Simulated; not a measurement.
# FeGa8Pr2, LDA: a self-consistent calculation at fixed positions

Program: an electronic-structure code (development build), plane waves with its own PAW datasets. The cell is a known structure type with other elements put in, at an estimated volume. It was generated, and needn't be a real material.

## Input

Lengths are in Å, energies in eV and positions fractional. Keys for the starting density, mixing and convergence are left out.

```yaml
crystal:
  lattice:
    - [4.360333, 0.0, 0.0]
    - [0.0, 4.360333, 0.0]
    - [0.0, 0.0, 11.418442]
  atoms:
    - { symbol: Fe, position: [0.0, 0.0, 0.0] }
    - { symbol: Ga, position: [0.0, 0.5, 0.1085] }
    - { symbol: Ga, position: [0.5, 0.0, 0.1085] }
    - { symbol: Ga, position: [0.0, 0.5, 0.8915] }
    - { symbol: Ga, position: [0.5, 0.0, 0.8915] }
    - { symbol: Ga, position: [0.5, 0.5, 0.283] }
    - { symbol: Ga, position: [0.5, 0.5, 0.717] }
    - { symbol: Pr, position: [0.0, 0.0, 0.315] }
    - { symbol: Pr, position: [0.0, 0.0, 0.685] }
    - { symbol: Ga, position: [0.0, 0.5, 0.5] }
    - { symbol: Ga, position: [0.5, 0.0, 0.5] }
kpoints:
  mp_grid: { grid: [4, 4, 2], shift: [0.5, 0.5, 0.0] }
magnetization:
  spin_polarized: false
scf:
  occupations: { method: fermi_dirac, width: 0.0129 }
  lower_state_search: "off"
hamiltonian:
  pseudopotentials: { kind: paw }
  xc: lda
basis:
  ecutwfc: 420
```

## Result

- Free energy: -47583.1419 eV per cell, -4325.7402 eV per atom (its zero depends on the PAW datasets)
- Energy extrapolated to zero smearing: -47583.1293 eV per cell
- Valence electrons: 146
- k-points at the start of the run: 6
- Spin: not polarised

Electrons near each atom are the smooth valence density's integral over a sphere (radii in Å: Fe 1.40, Ga 1.40, Pr 1.40). The spheres may overlap, only waves up to 11 Å⁻¹ are summed, and the values aren't ionic charges.

| Atom | Electrons |
|---|---|
| Fe 1 | 15.95 |
| Ga 2 | 12.09 |
| Ga 3 | 12.09 |
| Ga 4 | 12.09 |
| Ga 5 | 12.09 |
| Ga 6 | 11.95 |
| Ga 7 | 11.95 |
| Pr 8 | 10.50 |
| Pr 9 | 10.50 |
| Ga 10 | 11.93 |
| Ga 11 | 11.93 |

Long-wave Fourier components of the smooth valence density, as its integral over the cell times exp(-iG·r), in electrons:

| h k l | d, Å | Re | Im |
|---|---|---|---|
| 0 0 1 | 11.418 | 14.7 | 0.00 |
| 0 0 2 | 5.709 | 12.2 | 0.00 |
| 0 1 0 | 4.360 | 9.07 | 0.00 |
| 1 0 0 | 4.360 | 9.07 | 0.00 |
| 0 1 1 | 4.073 | 11.3 | 0.00 |
| 0 1 -1 | 4.073 | 11.3 | 0.00 |
| 1 0 1 | 4.073 | 11.3 | 0.00 |
| 1 0 -1 | 4.073 | 11.3 | 0.00 |
| 0 0 3 | 3.806 | -0.09 | 0.00 |
| 0 1 2 | 3.465 | 21.2 | 0.00 |
| 0 1 -2 | 3.465 | 21.2 | 0.00 |
| 1 0 2 | 3.465 | 21.2 | 0.00 |
| 1 0 -2 | 3.465 | 21.2 | 0.00 |
| 1 1 0 | 3.083 | -13.8 | 0.00 |

This state isn't known to be the ground state.
